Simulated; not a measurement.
# Er2BaNiO5, PBE: a self-consistent calculation at fixed positions

Program: an electronic-structure code (development build), plane waves with its own PAW datasets. The cell matches entry 1006035 of the Crystallography Open Database, at 1.038 times its volume per atom.

## Input

Lengths are in Å, energies in eV and positions fractional. Keys for the starting density, mixing and convergence are left out.

```yaml
crystal:
  lattice:
    - [0.0, 5.800353, 0.0]
    - [3.793126, 0.0, 0.0]
    - [1.896563, 2.900176, -5.707357]
  atoms:
    - { symbol: Er, position: [0.2027, 0.2027, 0.5946] }
    - { symbol: Er, position: [0.7973, 0.7973, 0.4054] }
    - { symbol: Ba, position: [0.5, 0.0, 0.0] }
    - { symbol: Ni, position: [0.0, 0.5, 0.0] }
    - { symbol: O, position: [0.3883, 0.6486, 0.7028] }
    - { symbol: O, position: [0.9089, 0.6486, 0.7028] }
    - { symbol: O, position: [0.6117, 0.3514, 0.2972] }
    - { symbol: O, position: [0.0911, 0.3514, 0.2972] }
    - { symbol: O, position: [0.0, 0.0, 0.0] }
kpoints:
  mp_grid: { grid: [4, 5, 3], shift: [0.5, 0.5, 0.5] }
magnetization:
  spin_polarized: false
scf:
  occupations: { method: fermi_dirac }
  lower_state_search: "off"
hamiltonian:
  pseudopotentials: { kind: paw }
  xc: pbe
basis:
  ecutwfc: 420
```

## Result

- Free energy: -38807.9456 eV per cell, -4311.9940 eV per atom (its zero depends on the PAW datasets)
- Energy extrapolated to zero smearing: -38807.3302 eV per cell
- Valence electrons: 102
- k-points at the start of the run: 30
- Spin: not polarised

Electrons near each atom are the smooth valence density's integral over a sphere (radii in Å: Er 1.40, Ba 1.40, Ni 1.38, O 0.95). The spheres may overlap, only waves up to 11 Å⁻¹ are summed, and the values aren't ionic charges.

| Atom | Electrons |
|---|---|
| Er 1 | 20.09 |
| Er 2 | 20.09 |
| Ba 3 | 7.36 |
| Ni 4 | 17.95 |
| O 5 | 5.62 |
| O 6 | 5.62 |
| O 7 | 5.62 |
| O 8 | 5.62 |
| O 9 | 5.74 |

Long-wave Fourier components of the smooth valence density, as its integral over the cell times exp(-iG·r), in electrons:

| h k l | d, Å | Re | Im |
|---|---|---|---|
| 0 0 1 | 5.707 | -9.10 | 0.00 |
| 1 0 0 | 5.171 | 26.7 | 0.00 |
| 1 0 1 | 5.171 | 26.7 | 0.00 |
| 0 1 0 | 3.600 | -7.49 | 0.00 |
| 0 1 1 | 3.600 | -7.49 | 0.00 |
| 1 0 2 | 3.182 | -9.91 | 0.00 |
| 1 0 -1 | 3.182 | -9.91 | 0.00 |
| 1 1 1 | 3.175 | 16.0 | 0.00 |
| 1 -1 0 | 3.175 | 16.0 | 0.00 |
| 2 0 1 | 2.900 | 31.6 | 0.00 |
| 0 0 2 | 2.854 | 16.6 | 0.00 |
| 1 1 0 | 2.774 | -34.2 | 0.00 |
| 1 1 2 | 2.774 | -34.2 | 0.00 |
| 1 -1 1 | 2.774 | -34.2 | 0.00 |

This state isn't known to be the ground state.
